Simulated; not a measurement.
# S4Cs2Pt3, revPBE0: a self-consistent calculation at fixed positions

Program: an electronic-structure code (development build), plane waves with its own PAW datasets. The cell is a known structure type with other elements put in, at an estimated volume. It was generated, and needn't be a real material.

## Input

Lengths are in Å, energies in eV and positions fractional. Keys for the starting density, mixing and convergence are left out.

```yaml
crystal:
  lattice:
    - [3.18478, 0.0, 5.389465]
    - [3.186049, -7.118472, 0.0]
    - [3.187319, 0.0, -5.389465]
  atoms:
    - { symbol: S, position: [0.557, 0.214, 0.22] }
    - { symbol: S, position: [0.229, 0.214, 0.566] }
    - { symbol: S, position: [0.443, 0.786, 0.78] }
    - { symbol: S, position: [0.771, 0.786, 0.434] }
    - { symbol: Cs, position: [0.163, 0.674, 0.163] }
    - { symbol: Cs, position: [0.837, 0.326, 0.837] }
    - { symbol: Pt, position: [0.5, 0.0, 0.5] }
    - { symbol: Pt, position: [0.0, 0.0, 0.5] }
    - { symbol: Pt, position: [0.5, 0.0, 0.0] }
kpoints:
  mp_grid: { grid: [2, 2, 2], shift: [0, 0, 0] }
magnetization:
  spin_polarized: false
scf:
  occupations: { method: gaussian, width: 0.0181 }
hamiltonian:
  pseudopotentials: { kind: paw }
  xc: revpbe0
basis:
  ecutwfc: 420
```

## Result

The hybrid ran on the mesh above. Its free energy and density were then corrected to a 4×3×4 mesh, by adding the change that a revPBE run showed between the two meshes.

- Free energy: -52575.3517 eV per cell, -5841.7057 eV per atom (its zero depends on the PAW datasets)
- Valence electrons: 96
- k-points at the start of the run: 6
- Spin: not polarised

Electrons near each atom are the smooth valence density's integral over a sphere (radii in Å: S 1.32, Cs 1.40, Pt 1.40). The spheres may overlap, only waves up to 11 Å⁻¹ are summed, and the values aren't ionic charges.

| Atom | Electrons |
|---|---|
| S 1 | 5.52 |
| S 2 | 5.52 |
| S 3 | 5.52 |
| S 4 | 5.52 |
| Cs 5 | 6.70 |
| Cs 6 | 6.70 |
| Pt 7 | 17.18 |
| Pt 8 | 17.12 |
| Pt 9 | 17.22 |

Long-wave Fourier components of the smooth valence density, as the integral over the cell of the density times exp(-iG·r), in electrons:

| h k l | d, Å | Re | Im |
|---|---|---|---|
| 0 1 0 | 7.119 | 47.2 | 0.00 |
| 1 0 -1 | 5.389 | -12.8 | 0.00 |
| 0 0 1 | 5.119 | -15.5 | 0.00 |
| 0 1 1 | 5.119 | -15.5 | 0.00 |
| 1 0 0 | 5.118 | -16.1 | 0.00 |
| 1 1 0 | 5.118 | -16.1 | 0.00 |
| 1 1 -1 | 4.297 | -20.2 | 0.00 |
| 1 -1 -1 | 4.297 | -20.2 | 0.00 |
| 0 1 -1 | 3.589 | -17.8 | 0.00 |
| 0 2 1 | 3.589 | -17.8 | 0.00 |
| 1 -1 0 | 3.589 | -17.5 | 0.00 |
| 1 2 0 | 3.589 | -17.5 | 0.00 |
| 0 2 0 | 3.559 | 20.7 | 0.00 |
| 1 1 1 | 3.186 | 6.60 | 0.00 |

This state isn't known to be the ground state.
